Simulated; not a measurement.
# Pt6Mo3, PBE: a self-consistent calculation at fixed positions

Program: an electronic-structure code (development build), plane waves with its own PAW datasets. The cell is a slab in vacuum. It was generated, and needn't be a real material.

## Input

Lengths are in Å, energies in eV and positions fractional. Keys for the starting density, mixing and convergence are left out.

```yaml
crystal:
  lattice:
    - [4.027638, 0.0, 0.0]
    - [-1.787648, 6.029616, 0.0]
    - [0.0, 0.0, 13.48796]
  atoms:
    - { symbol: Pt, position: [0.278734, 0.519195, 0.07355] }
    - { symbol: Pt, position: [0.099003, 0.216987, 0.230465] }
    - { symbol: Pt, position: [0.930901, 0.863156, 0.377823] }
    - { symbol: Pt, position: [0.587465, 0.163707, 0.071884] }
    - { symbol: Pt, position: [0.431253, 0.840647, 0.206265] }
    - { symbol: Pt, position: [0.245085, 0.517524, 0.373761] }
    - { symbol: Mo, position: [0.913182, 0.852793, 0.077733] }
    - { symbol: Mo, position: [0.753951, 0.498193, 0.223173] }
    - { symbol: Mo, position: [0.606186, 0.202323, 0.37233] }
kpoints:
  mp_grid: { grid: [5, 3, 1], shift: [0.0, 0.0, 0.0] }
magnetization:
  spin_polarized: false
scf:
  occupations: { method: fermi_dirac }
  lower_state_search: "off"
hamiltonian:
  pseudopotentials: { kind: paw }
  xc: pbe
basis:
  ecutwfc: 420
```

## Result

- Free energy: -90000.4444 eV per cell, -10000.0494 eV per atom (its zero depends on the PAW datasets)
- Energy extrapolated to zero smearing: -90000.2417 eV per cell
- Valence electrons: 150
- k-points at the start of the run: 8
- Spin: not polarised

Electrons near each atom are the smooth valence density's integral over a sphere (radii in Å: Pt 1.40, Mo 1.40). The spheres may overlap, only waves up to 11 Å⁻¹ are summed, and the values aren't ionic charges.

| Atom | Electrons |
|---|---|
| Pt 1 | 16.88 |
| Pt 2 | 17.08 |
| Pt 3 | 16.74 |
| Pt 4 | 16.87 |
| Pt 5 | 17.01 |
| Pt 6 | 16.88 |
| Mo 7 | 12.40 |
| Mo 8 | 12.58 |
| Mo 9 | 12.35 |

Long-wave Fourier components of the smooth valence density, as its integral over the cell times exp(-iG·r), in electrons:

| h k l | d, Å | Re | Im |
|---|---|---|---|
| 0 0 1 | 13.488 | 18.2 | -104 |
| 0 0 2 | 6.744 | -14.6 | -7.60 |
| 0 1 0 | 6.030 | -2.44 | -2.05 |
| 0 1 1 | 5.505 | -0.38 | -0.76 |
| 0 1 -1 | 5.505 | 3.19 | -4.32 |
| 0 0 3 | 4.496 | 13.7 | -33.5 |
| 0 1 2 | 4.495 | -0.23 | -0.44 |
| 0 1 -2 | 4.495 | 1.16 | 5.05 |
| 1 0 0 | 3.861 | -1.58 | -6.47 |
| 1 -1 0 | 3.776 | -1.42 | 12.1 |
| 1 0 1 | 3.712 | -15.6 | -1.14 |
| 1 0 -1 | 3.712 | -5.47 | -0.23 |
| 1 -1 1 | 3.636 | 3.32 | 3.54 |
| 1 -1 -1 | 3.636 | -14.8 | 2.48 |

This state isn't known to be the ground state.
